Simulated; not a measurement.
# Cu2N2, PBE: a self-consistent calculation at fixed positions

Program: an electronic-structure code (development build), plane waves with its own PAW datasets. The cell is a known structure type with other elements put in, at an estimated volume. It was generated, and needn't be a real material.

## Input

Lengths are in Å, energies in eV and positions fractional. Keys for the starting density, mixing and convergence are left out.

```yaml
crystal:
  lattice:
    - [2.08166779, 2.08166779, 0.0]
    - [-2.08166779, 2.08166779, 0.0]
    - [0.0, 0.0, 4.16333559]
  atoms:
    - { symbol: Cu, position: [0.0, 0.0, 0.0], spin: 2.0 }
    - { symbol: Cu, position: [0.5, 0.5, 0.5], spin: 2.0 }
    - { symbol: "N", position: [0.0, 0.0, 0.5] }
    - { symbol: "N", position: [0.5, 0.5, 0.0] }
kpoints:
  mp_grid: { grid: [6, 6, 4], shift: [0.5, 0.5, 0.5] }
magnetization:
  spin_polarized: true
scf:
  occupations: { method: fermi_dirac }
hamiltonian:
  pseudopotentials: { kind: paw }
  xc: pbe
basis:
  ecutwfc: 420
```

## Result

- Free energy: -14014.1544 eV per cell, -3503.5386 eV per atom (its zero depends on the PAW datasets)
- Energy extrapolated to zero smearing: -14014.0945 eV per cell
- Valence electrons: 48
- k-points at the start of the run: 12
- Spin: collinear, with every site's spin moment under 0.01 μB

Electrons near each atom are the smooth valence density's integral over a sphere (radii in Å: Cu 1.40, N 1.02). The spheres may overlap, only waves up to 11 Å⁻¹ are summed, and the values aren't ionic charges.

| Atom | Electrons |
|---|---|
| Cu 1 | 19.09 |
| Cu 2 | 19.09 |
| N 3 | 4.76 |
| N 4 | 4.76 |

Long-wave Fourier components of the smooth valence density, as its integral over the cell times exp(-iG·r), in electrons:

| h k l | d, Å | Re | Im |
|---|---|---|---|
| 0 1 1 | 2.404 | 20.4 | 0.00 |
| 0 1 -1 | 2.404 | 20.4 | 0.00 |
| 1 0 1 | 2.404 | 20.4 | 0.00 |
| 1 0 -1 | 2.404 | 20.4 | 0.00 |
| 0 0 2 | 2.082 | 27.7 | 0.00 |
| 1 1 0 | 2.082 | 27.7 | 0.00 |
| 1 -1 0 | 2.082 | 27.7 | 0.00 |
| 1 1 2 | 1.472 | 18.7 | 0.00 |
| 1 1 -2 | 1.472 | 18.7 | 0.00 |
| 1 -1 2 | 1.472 | 18.7 | 0.00 |
| 1 -1 -2 | 1.472 | 18.7 | 0.00 |
| 0 2 0 | 1.472 | 18.7 | 0.00 |
| 2 0 0 | 1.472 | 18.7 | 0.00 |
| 0 1 3 | 1.255 | 12.3 | 0.00 |

This state isn't known to be the ground state.
